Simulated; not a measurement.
# Ga4Sb4, PBE: a self-consistent calculation at fixed positions

Program: an electronic-structure code (development build), plane waves with its own PAW datasets. The cell is disordered. It was generated, and needn't be a real material.

## Input

Lengths are in Å, energies in eV and positions fractional. Keys for the starting density, mixing and convergence are left out.

```yaml
crystal:
  lattice:
    - [5.284181, 0.103494, 0.188819]
    - [1.270994, 6.474631, -0.188498]
    - [-1.177032, 0.355185, 7.183986]
  atoms:
    - { symbol: Ga, position: [0.769469, 0.627521, 0.872308] }
    - { symbol: Ga, position: [0.150315, 0.698374, 0.610699] }
    - { symbol: Ga, position: [0.349633, 0.256899, 0.494135] }
    - { symbol: Ga, position: [0.266899, 0.846562, 0.010182] }
    - { symbol: Sb, position: [0.34726, 0.366747, 0.937221] }
    - { symbol: Sb, position: [0.903567, 0.216818, 0.184614] }
    - { symbol: Sb, position: [0.904864, 0.156505, 0.711353] }
    - { symbol: Sb, position: [0.621853, 0.647779, 0.37375] }
kpoints:
  mp_grid: { grid: [4, 3, 3], shift: [0.5, 0.5, 0.0] }
magnetization:
  spin_polarized: false
scf:
  occupations: { method: fermi_dirac }
  lower_state_search: "off"
hamiltonian:
  pseudopotentials: { kind: paw }
  xc: pbe
basis:
  ecutwfc: 420
```

## Result

- Free energy: -41067.8744 eV per cell, -5133.4843 eV per atom (its zero depends on the PAW datasets)
- Energy extrapolated to zero smearing: -41067.7859 eV per cell
- Valence electrons: 112
- k-points at the start of the run: 18
- Spin: not polarised

Electrons near each atom are the smooth valence density's integral over a sphere (radii in Å: Ga 1.40, Sb 1.40). The spheres may overlap, only waves up to 11 Å⁻¹ are summed, and the values aren't ionic charges.

| Atom | Electrons |
|---|---|
| Ga 1 | 11.63 |
| Ga 2 | 11.66 |
| Ga 3 | 11.62 |
| Ga 4 | 11.66 |
| Sb 5 | 12.93 |
| Sb 6 | 12.88 |
| Sb 7 | 12.93 |
| Sb 8 | 12.87 |

Long-wave Fourier components of the smooth valence density, as its integral over the cell times exp(-iG·r), in electrons:

| h k l | d, Å | Re | Im |
|---|---|---|---|
| 0 0 1 | 7.230 | 4.19 | 11.4 |
| 0 1 0 | 6.452 | -12.4 | -5.35 |
| 1 0 0 | 5.129 | 4.48 | -5.90 |
| 0 1 1 | 4.851 | -1.90 | -1.55 |
| 0 1 -1 | 4.778 | 4.27 | 2.43 |
| 1 1 0 | 4.504 | 12.4 | -10.5 |
| 1 0 -1 | 4.456 | -3.45 | -10.2 |
| 1 1 -1 | 4.006 | 20.6 | -8.94 |
| 1 0 1 | 3.955 | 7.77 | 7.96 |
| 1 1 1 | 3.663 | -10.0 | -8.38 |
| 1 -1 0 | 3.657 | 12.5 | 1.64 |
| 0 0 2 | 3.615 | 12.2 | 4.79 |
| 1 -1 -1 | 3.401 | -10.7 | 0.02 |
| 0 2 0 | 3.226 | -36.1 | -17.5 |

This state isn't known to be the ground state.
